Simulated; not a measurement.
# Sn6Yb2, PBE: a self-consistent calculation at fixed positions

Program: an electronic-structure code (development build), plane waves with its own PAW datasets. The cell matches entry 1541075 of the Crystallography Open Database, at 1.046 times its volume per atom.

## Input

Lengths are in Å, energies in eV and positions fractional. Keys for the starting density, mixing and convergence are left out.

```yaml
crystal:
  lattice:
    - [4.75376273, 0.0, 4.75376273]
    - [0.0, 4.75376273, 0.0]
    - [4.75376273, 0.0, -4.75376273]
  atoms:
    - { symbol: Sn, position: [0.25, 0.5, 0.75] }
    - { symbol: Sn, position: [0.75, 0.5, 0.25] }
    - { symbol: Sn, position: [0.0, 0.0, 0.5] }
    - { symbol: Sn, position: [0.5, 0.0, 0.0] }
    - { symbol: Sn, position: [0.25, 0.5, 0.25] }
    - { symbol: Sn, position: [0.75, 0.5, 0.75] }
    - { symbol: Yb, position: [0.0, 0.0, 0.0], spin: 1.0 }
    - { symbol: Yb, position: [0.5, 0.0, 0.5], spin: 1.0 }
kpoints:
  mp_grid: { grid: [3, 4, 3], shift: [0.0, 0.5, 0.0] }
magnetization:
  spin_polarized: true
scf:
  occupations: { method: methfessel_paxton, width: 0.1919 }
hamiltonian:
  pseudopotentials: { kind: paw }
  xc: pbe
basis:
  ecutwfc: 420
```

## Result

- Free energy: -63738.6608 eV per cell, -7967.3326 eV per atom (its zero depends on the PAW datasets)
- Energy extrapolated to zero smearing: -63738.7053 eV per cell
- Valence electrons: 132
- k-points at the start of the run: 6
- Spin: collinear
- Total spin moment of the cell: about 0.3 μB

Electrons near each atom are the smooth valence density's integral over a sphere (radii in Å: Sn 1.40, Yb 1.40). The spheres may overlap, only waves up to 11 Å⁻¹ are summed, and the values aren't ionic charges. The spin moments are the program's own, from other spheres that don't overlap.

| Atom | Electrons | Spin moment, μB |
|---|---|---|
| Sn 1 | 12.19 | 0.01 |
| Sn 2 | 12.19 | 0.01 |
| Sn 3 | 12.18 | 0.00 |
| Sn 4 | 12.18 | 0.00 |
| Sn 5 | 12.19 | 0.01 |
| Sn 6 | 12.19 | 0.01 |
| Yb 7 | 22.04 | 0.13 |
| Yb 8 | 22.04 | 0.13 |

Long-wave Fourier components of the smooth valence density, as its integral over the cell times exp(-iG·r), in electrons:

| h k l | d, Å | Re | Im |
|---|---|---|---|
| 0 1 0 | 4.754 | 18.3 | 0.00 |
| 1 0 1 | 4.754 | 18.3 | 0.00 |
| 1 0 -1 | 4.754 | 18.3 | 0.00 |
| 0 0 2 | 3.361 | 17.0 | 0.00 |
| 1 1 1 | 3.361 | 17.0 | 0.00 |
| 1 1 -1 | 3.361 | 17.0 | 0.00 |
| 1 -1 1 | 3.361 | 17.0 | 0.00 |
| 1 -1 -1 | 3.361 | 17.0 | 0.00 |
| 2 0 0 | 3.361 | 17.0 | 0.00 |
| 0 1 2 | 2.745 | 76.0 | 0.00 |
| 0 1 -2 | 2.745 | 76.0 | 0.00 |
| 2 1 0 | 2.745 | 76.0 | 0.00 |
| 2 -1 0 | 2.745 | 76.0 | 0.00 |
| 0 2 0 | 2.377 | 66.6 | 0.00 |

This state isn't known to be the ground state.
